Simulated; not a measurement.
# Cr4Zr2, PBE: a self-consistent calculation at fixed positions

Program: an electronic-structure code (development build), plane waves with its own PAW datasets. The cell is a crystal's, with a point defect. It was generated, and needn't be a real material.

## Input

Lengths are in Å, energies in eV and positions fractional. Keys for the starting density, mixing and convergence are left out.

```yaml
crystal:
  lattice:
    - [-0.101146, 3.510608, 3.557533]
    - [3.449582, -0.098672, 3.55506]
    - [3.520055, 3.578607, -0.169145]
  atoms:
    - { symbol: Cr, position: [0.003196, 0.002929, 0.004918] }
    - { symbol: Zr, position: [0.262723, 0.241205, 0.251637] }
    - { symbol: Cr, position: [0.599359, 0.628095, 0.640942] }
    - { symbol: Cr, position: [0.116109, 0.631119, 0.647553] }
    - { symbol: Zr, position: [0.625576, 0.614906, 0.135784] }
    - { symbol: Cr, position: [0.63947, 0.121411, 0.619173] }
kpoints:
  mp_grid: { grid: [4, 4, 4], shift: [0.0, 0.5, 0.5] }
magnetization:
  spin_polarized: false
scf:
  occupations: { method: fermi_dirac }
  lower_state_search: "off"
hamiltonian:
  pseudopotentials: { kind: paw }
  xc: pbe
basis:
  ecutwfc: 420
```

## Result

- Free energy: -21876.2704 eV per cell, -3646.0451 eV per atom (its zero depends on the PAW datasets)
- Energy extrapolated to zero smearing: -21876.1720 eV per cell
- Valence electrons: 80
- k-points at the start of the run: 32
- Spin: not polarised

Electrons near each atom are the smooth valence density's integral over a sphere (radii in Å: Cr 1.40, Zr 1.40). The spheres may overlap, only waves up to 11 Å⁻¹ are summed, and the values aren't ionic charges.

| Atom | Electrons |
|---|---|
| Cr 1 | 13.17 |
| Zr 2 | 10.14 |
| Cr 3 | 13.81 |
| Cr 4 | 13.72 |
| Zr 5 | 10.68 |
| Cr 6 | 13.72 |

Long-wave Fourier components of the smooth valence density, as the integral over the cell of the density times exp(-iG·r), in electrons:

| h k l | d, Å | Re | Im |
|---|---|---|---|
| 0 0 1 | 4.260 | -5.61 | 10.7 |
| 1 0 0 | 4.158 | -3.11 | 5.19 |
| 0 1 0 | 4.151 | -1.76 | 5.67 |
| 1 1 1 | 4.003 | -3.67 | -4.67 |
| 1 1 0 | 3.635 | 5.77 | 3.08 |
| 1 0 1 | 3.591 | 4.83 | -3.16 |
| 0 1 1 | 3.532 | -0.39 | -3.87 |
| 0 1 -1 | 2.616 | 16.9 | 1.46 |
| 1 0 -1 | 2.596 | 16.6 | -1.09 |
| 1 -1 0 | 2.531 | 9.37 | 0.68 |
| 1 1 2 | 2.505 | 16.0 | -2.33 |
| 2 1 1 | 2.497 | 9.31 | -3.40 |
| 1 2 1 | 2.474 | 8.97 | -1.80 |
| 1 1 -1 | 2.241 | 14.6 | -12.6 |

This state isn't known to be the ground state. Spin polarisation was switched off, and a magnetic state may lie much lower.
